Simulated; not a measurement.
# Te2Na4, PBEsol: a self-consistent calculation at fixed positions

Program: an electronic-structure code (development build), plane waves with its own PAW datasets. The cell is strained, with displaced atoms. It was generated, and needn't be a real material.

## Input

Lengths are in Å, energies in eV and positions fractional. Keys for the starting density, mixing and convergence are left out.

```yaml
crystal:
  lattice:
    - [-3.684564, 7.403617, 3.692987]
    - [3.697144, 0.010676, 3.684216]
    - [3.669233, 3.674849, 0.038588]
  atoms:
    - { symbol: Te, position: [0.9986, 0.012517, 0.005003] }
    - { symbol: Te, position: [0.494434, 0.53517, 0.980169] }
    - { symbol: Na, position: [0.121626, 0.380679, 0.258285] }
    - { symbol: Na, position: [0.61747, 0.884654, 0.241205] }
    - { symbol: Na, position: [0.379054, 0.147867, 0.731064] }
    - { symbol: Na, position: [0.871422, 0.621907, 0.757643] }
kpoints:
  mp_grid: { grid: [2, 4, 4], shift: [0.0, 0.5, 0.0] }
magnetization:
  spin_polarized: false
scf:
  occupations: { method: fermi_dirac, width: 0.0268 }
  lower_state_search: "off"
hamiltonian:
  pseudopotentials: { kind: paw }
  xc: pbesol
basis:
  ecutwfc: 420
```

## Result

- Free energy: -19711.8742 eV per cell, -3285.3124 eV per atom (its zero depends on the PAW datasets)
- Energy extrapolated to zero smearing: -19711.8742 eV per cell
- Valence electrons: 68
- k-points at the start of the run: 16
- Spin: not polarised

Electrons near each atom are the smooth valence density's integral over a sphere (radii in Å: Te 1.40, Na 1.40). The spheres may overlap, only waves up to 11 Å⁻¹ are summed, and the values aren't ionic charges.

| Atom | Electrons |
|---|---|
| Te 1 | 14.17 |
| Te 2 | 14.18 |
| Na 3 | 8.23 |
| Na 4 | 8.23 |
| Na 5 | 8.24 |
| Na 6 | 8.23 |

Long-wave Fourier components of the smooth valence density, as its integral over the cell times exp(-iG·r), in electrons:

| h k l | d, Å | Re | Im |
|---|---|---|---|
| 1 0 0 | 8.516 | -0.41 | -0.27 |
| 0 1 1 | 4.446 | 0.41 | 0.27 |
| 0 1 0 | 4.425 | -0.53 | 0.80 |
| 1 0 1 | 4.417 | 0.03 | -0.91 |
| 1 1 1 | 4.268 | 24.0 | -2.00 |
| 2 0 0 | 4.258 | 25.3 | 1.09 |
| 1 -1 0 | 4.251 | 23.5 | 4.14 |
| 0 0 1 | 4.208 | 23.5 | 1.08 |
| 2 0 1 | 3.685 | -6.52 | 0.53 |
| 1 -1 -1 | 3.680 | -6.53 | 1.26 |
| 1 1 0 | 3.667 | -6.55 | -1.72 |
| 2 1 1 | 3.394 | 1.10 | -0.89 |
| 2 -1 0 | 3.387 | 0.49 | -2.66 |
| 1 0 -1 | 3.347 | 0.70 | 2.73 |

This state isn't known to be the ground state.
